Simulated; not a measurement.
# Ho2P4Cu2, PBE: a self-consistent calculation at fixed positions

Program: an electronic-structure code (development build), plane waves with its own PAW datasets. The cell is disordered. It was generated, and needn't be a real material.

## Input

Lengths are in Å, energies in eV and positions fractional. Keys for the starting density, mixing and convergence are left out.

```yaml
crystal:
  lattice:
    - [5.180567, -1.007721, -0.190246]
    - [-1.345137, 5.743457, -0.109176]
    - [0.385107, 0.328336, 4.863901]
  atoms:
    - { symbol: Ho, position: [0.463242, 0.066873, 0.318513] }
    - { symbol: Ho, position: [0.957572, 0.356133, 0.874813] }
    - { symbol: P, position: [0.71146, 0.574765, 0.27727] }
    - { symbol: P, position: [0.98443, 0.775778, 0.606912] }
    - { symbol: Cu, position: [0.542161, 0.687697, 0.873309] }
    - { symbol: Cu, position: [0.253548, 0.538843, 0.360838] }
    - { symbol: P, position: [0.412574, 0.256156, 0.809198] }
    - { symbol: P, position: [0.980461, 0.107723, 0.389099] }
kpoints:
  mp_grid: { grid: [4, 4, 4], shift: [0.5, 0.5, 0.5] }
magnetization:
  spin_polarized: false
scf:
  occupations: { method: fermi_dirac }
  lower_state_search: "off"
hamiltonian:
  pseudopotentials: { kind: paw }
  xc: pbe
basis:
  ecutwfc: 420
```

## Result

- Free energy: -38909.3073 eV per cell, -4863.6634 eV per atom (its zero depends on the PAW datasets)
- Energy extrapolated to zero smearing: -38908.7026 eV per cell
- Valence electrons: 100
- k-points at the start of the run: 32
- Spin: not polarised

Electrons near each atom are the smooth valence density's integral over a sphere (radii in Å: Ho 1.40, P 1.39, Cu 1.40). The spheres may overlap, only waves up to 11 Å⁻¹ are summed, and the values aren't ionic charges.

| Atom | Electrons |
|---|---|
| Ho 1 | 19.17 |
| Ho 2 | 19.12 |
| P 3 | 4.66 |
| P 4 | 4.84 |
| Cu 5 | 18.54 |
| Cu 6 | 18.67 |
| P 7 | 4.59 |
| P 8 | 4.80 |

Long-wave Fourier components of the smooth valence density, as its integral over the cell times exp(-iG·r), in electrons:

| h k l | d, Å | Re | Im |
|---|---|---|---|
| 0 1 0 | 5.379 | -18.1 | -1.98 |
| 0 0 1 | 4.883 | 1.41 | -4.62 |
| 1 0 0 | 4.815 | -13.9 | -9.69 |
| 1 -1 0 | 4.660 | -13.6 | 23.4 |
| 0 1 1 | 3.699 | -12.2 | -11.0 |
| 0 1 -1 | 3.538 | -4.52 | 10.9 |
| 1 0 1 | 3.507 | -15.4 | 27.3 |
| 1 -1 1 | 3.379 | -5.11 | 19.3 |
| 1 -1 -1 | 3.364 | 12.9 | -1.78 |
| 1 0 -1 | 3.355 | 18.9 | 4.21 |
| 1 1 0 | 3.024 | -12.6 | -9.66 |
| 1 -2 0 | 2.910 | 6.17 | -47.6 |
| 0 2 0 | 2.690 | 6.18 | -15.3 |
| 2 -1 0 | 2.637 | -0.31 | 9.83 |

This state isn't known to be the ground state.
